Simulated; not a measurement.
# Ir2TaO3, HSE06: a self-consistent calculation at fixed positions

Program: an electronic-structure code (development build), plane waves with its own PAW datasets. The cell is a known structure type with other elements put in, at an estimated volume. It was generated, and needn't be a real material.

## Input

Lengths are in Å, energies in eV and positions fractional. Keys for the starting density, mixing and convergence are left out.

```yaml
crystal:
  lattice:
    - [2.717363, 4.70661, 0.0]
    - [-2.717363, 4.70661, 0.0]
    - [0.0, 0.0, 3.654473]
  atoms:
    - { symbol: Ir, position: [0.3333, 0.3334, 0.5], spin: 1.0 }
    - { symbol: Ir, position: [0.6666, 0.6667, 0.5], spin: 1.0 }
    - { symbol: Ta, position: [0.0, 0.0, 0.0] }
    - { symbol: O, position: [0.5, 0.5, 0.0] }
    - { symbol: O, position: [0.5, 0.0, 0.0] }
    - { symbol: O, position: [0.0, 0.5, 0.0] }
kpoints:
  mp_grid: { grid: [4, 4, 5], shift: [0, 0, 0] }
magnetization:
  spin_polarized: true
scf:
  occupations: { method: gaussian, width: 0.0533 }
hamiltonian:
  pseudopotentials: { kind: paw }
  xc: hse06
basis:
  ecutwfc: 420
```

## Result

- Free energy: -35494.0488 eV per cell, -5915.6748 eV per atom (its zero depends on the PAW datasets)
- Energy extrapolated to zero smearing: -35494.0483 eV per cell
- Valence electrons: 65
- k-points at the start of the run: 21
- Spin: collinear
- Total spin moment of the cell: about -0.2 μB

Electrons near each atom are the smooth valence density's integral over a sphere (radii in Å: Ir 1.40, Ta 1.40, O 0.95). The spheres may overlap, only waves up to 11 Å⁻¹ are summed, and the values aren't ionic charges. The spin moments are the program's own, from other spheres that don't overlap.

| Atom | Electrons | Spin moment, μB |
|---|---|---|
| Ir 1 | 15.29 | 1.96 |
| Ir 2 | 15.38 | -1.53 |
| Ta 3 | 10.29 | -0.65 |
| O 4 | 5.49 | 0.06 |
| O 5 | 5.49 | 0.07 |
| O 6 | 5.49 | 0.06 |

Long-wave Fourier components of the smooth valence density, as its integral over the cell times exp(-iG·r), in electrons:

| h k l | d, Å | Re | Im |
|---|---|---|---|
| 0 1 0 | 4.707 | -9.45 | 0.04 |
| 1 0 0 | 4.707 | -9.41 | 0.04 |
| 1 1 0 | 4.707 | -9.40 | -0.05 |
| 0 0 1 | 3.655 | -1.10 | 0.00 |
| 0 1 1 | 2.886 | 11.1 | -0.06 |
| 0 1 -1 | 2.886 | 11.1 | -0.06 |
| 1 0 1 | 2.886 | 11.1 | -0.08 |
| 1 0 -1 | 2.886 | 11.1 | -0.08 |
| 1 1 1 | 2.886 | 11.1 | 0.08 |
| 1 1 -1 | 2.886 | 11.1 | 0.08 |
| 1 -1 0 | 2.717 | 19.3 | -0.01 |
| 1 2 0 | 2.717 | 19.3 | 0.01 |
| 2 1 0 | 2.717 | 19.4 | 0.01 |
| 0 2 0 | 2.353 | 7.95 | 0.09 |

This state isn't known to be the ground state.
